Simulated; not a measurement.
# Mn2O6Ca2, PBE +U: a self-consistent calculation at fixed positions

Program: an electronic-structure code (development build), plane waves with its own PAW datasets. The cell is a known structure type with other elements put in, at an estimated volume. It was generated, and needn't be a real material.

## Input

Lengths are in Å, energies in eV and positions fractional. Keys for the starting density, mixing and convergence are left out.

```yaml
crystal:
  lattice:
    - [3.82389737, 0.0, 0.0]
    - [0.0, 3.82389737, 0.0]
    - [0.0, 0.0, 7.64779473]
  atoms:
    - { symbol: Mn, position: [0.0, 0.0, 0.0], spin: 3.0 }
    - { symbol: Mn, position: [0.0, 0.0, 0.5], spin: -3.0 }
    - { symbol: O, position: [0.5, 0.0, 0.0] }
    - { symbol: O, position: [0.5, 0.0, 0.5] }
    - { symbol: O, position: [0.0, 0.5, 0.0] }
    - { symbol: O, position: [0.0, 0.5, 0.5] }
    - { symbol: O, position: [0.0, 0.0, 0.25] }
    - { symbol: O, position: [0.0, 0.0, 0.75] }
    - { symbol: Ca, position: [0.5, 0.5, 0.25] }
    - { symbol: Ca, position: [0.5, 0.5, 0.75] }
kpoints:
  mp_grid: { grid: [5, 5, 3], shift: [0.5, 0.5, 0.0] }
magnetization:
  spin_polarized: true
scf:
  occupations: { method: gaussian, width: 0.0462 }
hamiltonian:
  pseudopotentials: { kind: paw }
  xc: pbe
  hubbard:
    projectors: all-electron-ortho-atomic
    sites: [{ species: Mn, l: d, u_eff: 3.02 }]
basis:
  ecutwfc: 420
```

## Result

- Free energy: -14839.0699 eV per cell, -1483.9070 eV per atom (its zero depends on the PAW datasets)
- Energy extrapolated to zero smearing: -14839.0699 eV per cell
- Valence electrons: 86
- k-points at the start of the run: 12
- Spin: collinear
- Total spin moment of the cell: about 0.0 μB

Electrons near each atom are the smooth valence density's integral over a sphere (radii in Å: Mn 1.40, O 0.95, Ca 1.40). The spheres may overlap, only waves up to 11 Å⁻¹ are summed, and the values aren't ionic charges. The spin moments are the program's own, from other spheres that don't overlap.

| Atom | Electrons | Spin moment, μB |
|---|---|---|
| Mn 1 | 15.61 | 2.58 |
| Mn 2 | 15.61 | -2.58 |
| O 3 | 5.70 | -0.01 |
| O 4 | 5.70 | 0.01 |
| O 5 | 5.70 | -0.01 |
| O 6 | 5.70 | 0.01 |
| O 7 | 5.69 | 0.00 |
| O 8 | 5.69 | 0.00 |
| Ca 9 | 8.36 | 0.00 |
| Ca 10 | 8.36 | 0.00 |

Long-wave Fourier components of the smooth valence density, as its integral over the cell times exp(-iG·r), in electrons:

| h k l | d, Å | Re | Im |
|---|---|---|---|
| 0 1 0 | 3.824 | 19.7 | 0.00 |
| 1 0 0 | 3.824 | 19.7 | 0.00 |
| 0 0 2 | 3.824 | 19.7 | 0.00 |
| 1 1 0 | 2.704 | 20.8 | 0.00 |
| 1 -1 0 | 2.704 | 20.8 | 0.00 |
| 0 1 2 | 2.704 | 20.8 | 0.00 |
| 0 1 -2 | 2.704 | 20.8 | 0.00 |
| 1 0 2 | 2.704 | 20.8 | 0.00 |
| 1 0 -2 | 2.704 | 20.8 | 0.00 |
| 1 1 2 | 2.208 | -12.5 | 0.00 |
| 1 1 -2 | 2.208 | -12.5 | 0.00 |
| 1 -1 2 | 2.208 | -12.5 | 0.00 |
| 1 -1 -2 | 2.208 | -12.5 | 0.00 |
| 0 2 0 | 1.912 | 37.7 | 0.00 |

This state isn't known to be the ground state.
